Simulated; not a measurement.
# P2V4N6, r2SCAN: a self-consistent calculation at fixed positions

Program: an electronic-structure code (development build), plane waves with its own PAW datasets. The cell is a known structure type with other elements put in, at an estimated volume. It was generated, and needn't be a real material.

## Input

Lengths are in Å, energies in eV and positions fractional. Keys for the starting density, mixing and convergence are left out.

```yaml
crystal:
  lattice:
    - [4.84412946, 2.7970757, 0.0]
    - [4.84412946, -2.7970757, 0.0]
    - [0.0, 0.0, -4.70861879]
  atoms:
    - { symbol: P, position: [0.366, 0.634, 0.0] }
    - { symbol: P, position: [0.634, 0.366, 0.5] }
    - { symbol: V, position: [0.986, 0.348, 0.062] }
    - { symbol: V, position: [0.014, 0.652, 0.562] }
    - { symbol: V, position: [0.652, 0.014, 0.062] }
    - { symbol: V, position: [0.348, 0.986, 0.562] }
    - { symbol: "N", position: [0.324, 0.676, 0.616] }
    - { symbol: "N", position: [0.676, 0.324, 0.116] }
    - { symbol: "N", position: [0.903, 0.397, 0.594] }
    - { symbol: "N", position: [0.097, 0.603, 0.094] }
    - { symbol: "N", position: [0.603, 0.097, 0.594] }
    - { symbol: "N", position: [0.397, 0.903, 0.094] }
kpoints:
  mp_grid: { grid: [4, 4, 4], shift: [0.0, 0.0, 0.0] }
magnetization:
  spin_polarized: false
scf:
  occupations: { method: fermi_dirac }
  lower_state_search: "off"
hamiltonian:
  pseudopotentials: { kind: paw }
  xc: r2scan
basis:
  ecutwfc: 500
```

## Result

- Free energy: -15496.0001 eV per cell, -1291.3333 eV per atom (its zero depends on the PAW datasets)
- Energy extrapolated to zero smearing: -15495.8422 eV per cell
- Valence electrons: 92
- k-points at the start of the run: 21
- Spin: not polarised

Electrons near each atom are the smooth valence density's integral over a sphere (radii in Å: P 1.39, V 1.40, N 1.02). The spheres may overlap, only waves up to 11 Å⁻¹ are summed, and the values aren't ionic charges.

| Atom | Electrons |
|---|---|
| P 1 | 6.77 |
| P 2 | 6.77 |
| V 3 | 12.94 |
| V 4 | 12.94 |
| V 5 | 12.94 |
| V 6 | 12.94 |
| N 7 | 5.37 |
| N 8 | 5.37 |
| N 9 | 5.18 |
| N 10 | 5.18 |
| N 11 | 5.18 |
| N 12 | 5.18 |

Long-wave Fourier components of the smooth valence density, as its integral over the cell times exp(-iG·r), in electrons:

| h k l | d, Å | Re | Im |
|---|---|---|---|
| 0 1 0 | 4.845 | 1.07 | 0.00 |
| 1 0 0 | 4.845 | 1.07 | 0.00 |
| 1 1 0 | 4.844 | -12.0 | 0.00 |
| 0 1 1 | 3.377 | -5.70 | -9.75 |
| 0 1 -1 | 3.377 | 5.70 | -9.75 |
| 1 0 1 | 3.377 | 5.70 | 9.75 |
| 1 0 -1 | 3.377 | -5.70 | 9.75 |
| 1 -1 0 | 2.797 | -37.6 | 0.00 |
| 1 2 0 | 2.797 | -18.2 | 0.00 |
| 2 1 0 | 2.797 | -18.2 | 0.00 |
| 0 2 0 | 2.422 | 8.98 | 0.00 |
| 2 0 0 | 2.422 | 8.98 | 0.00 |
| 2 2 0 | 2.422 | -15.5 | 0.00 |
| 1 -1 1 | 2.405 | 4.87 | 17.8 |

This state isn't known to be the ground state.
